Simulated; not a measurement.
# Pd4Sb8, PBE: a self-consistent calculation at fixed positions

Program: an electronic-structure code (development build), plane waves with its own PAW datasets. The cell is a known structure type with other elements put in, at an estimated volume. It was generated, and needn't be a real material.

## Input

Lengths are in Å, energies in eV and positions fractional. Keys for the starting density, mixing and convergence are left out.

```yaml
crystal:
  lattice:
    - [6.410485, 0.0, 0.0]
    - [0.0, 6.410485, 0.0]
    - [0.0, 0.0, 6.410485]
  atoms:
    - { symbol: Pd, position: [0.0, 0.0, 0.0] }
    - { symbol: Pd, position: [0.5, 0.0, 0.5] }
    - { symbol: Pd, position: [0.5, 0.5, 0.0] }
    - { symbol: Pd, position: [0.0, 0.5, 0.5] }
    - { symbol: Sb, position: [0.383, 0.383, 0.383] }
    - { symbol: Sb, position: [0.117, 0.617, 0.883] }
    - { symbol: Sb, position: [0.883, 0.117, 0.617] }
    - { symbol: Sb, position: [0.617, 0.883, 0.117] }
    - { symbol: Sb, position: [0.617, 0.617, 0.617] }
    - { symbol: Sb, position: [0.883, 0.383, 0.117] }
    - { symbol: Sb, position: [0.117, 0.883, 0.383] }
    - { symbol: Sb, position: [0.383, 0.117, 0.883] }
kpoints:
  mp_grid: { grid: [3, 3, 3], shift: [0.5, 0.5, 0.5] }
magnetization:
  spin_polarized: false
scf:
  occupations: { method: cold, width: 0.0841 }
  lower_state_search: "off"
hamiltonian:
  pseudopotentials: { kind: paw }
  xc: pbe
basis:
  ecutwfc: 420
```

## Result

- Free energy: -79770.0662 eV per cell, -6647.5055 eV per atom (its zero depends on the PAW datasets)
- Energy extrapolated to zero smearing: -79770.0648 eV per cell
- Valence electrons: 192
- k-points at the start of the run: 4
- Spin: not polarised

Electrons near each atom are the smooth valence density's integral over a sphere (radii in Å: Pd 1.40, Sb 1.40). The spheres may overlap, only waves up to 11 Å⁻¹ are summed, and the values aren't ionic charges.

| Atom | Electrons |
|---|---|
| Pd 1 | 17.51 |
| Pd 2 | 17.51 |
| Pd 3 | 17.51 |
| Pd 4 | 17.51 |
| Sb 5 | 13.23 |
| Sb 6 | 13.23 |
| Sb 7 | 13.23 |
| Sb 8 | 13.23 |
| Sb 9 | 13.23 |
| Sb 10 | 13.23 |
| Sb 11 | 13.23 |
| Sb 12 | 13.23 |

Long-wave Fourier components of the smooth valence density, as its integral over the cell times exp(-iG·r), in electrons:

| h k l | d, Å | Re | Im |
|---|---|---|---|
| 1 1 1 | 3.701 | 19.9 | 0.00 |
| 1 1 -1 | 3.701 | 19.9 | 0.00 |
| 1 -1 1 | 3.701 | 19.9 | 0.00 |
| 1 -1 -1 | 3.701 | 19.9 | 0.00 |
| 0 0 2 | 3.205 | 56.5 | 0.00 |
| 0 2 0 | 3.205 | 56.5 | 0.00 |
| 2 0 0 | 3.205 | 56.5 | 0.00 |
| 0 2 1 | 2.867 | 45.4 | 0.00 |
| 0 2 -1 | 2.867 | -45.4 | 0.00 |
| 1 0 2 | 2.867 | 45.4 | 0.00 |
| 1 0 -2 | 2.867 | -45.4 | 0.00 |
| 2 1 0 | 2.867 | 45.4 | 0.00 |
| 2 -1 0 | 2.867 | -45.4 | 0.00 |
| 1 2 1 | 2.617 | -31.0 | 0.00 |

This state isn't known to be the ground state.
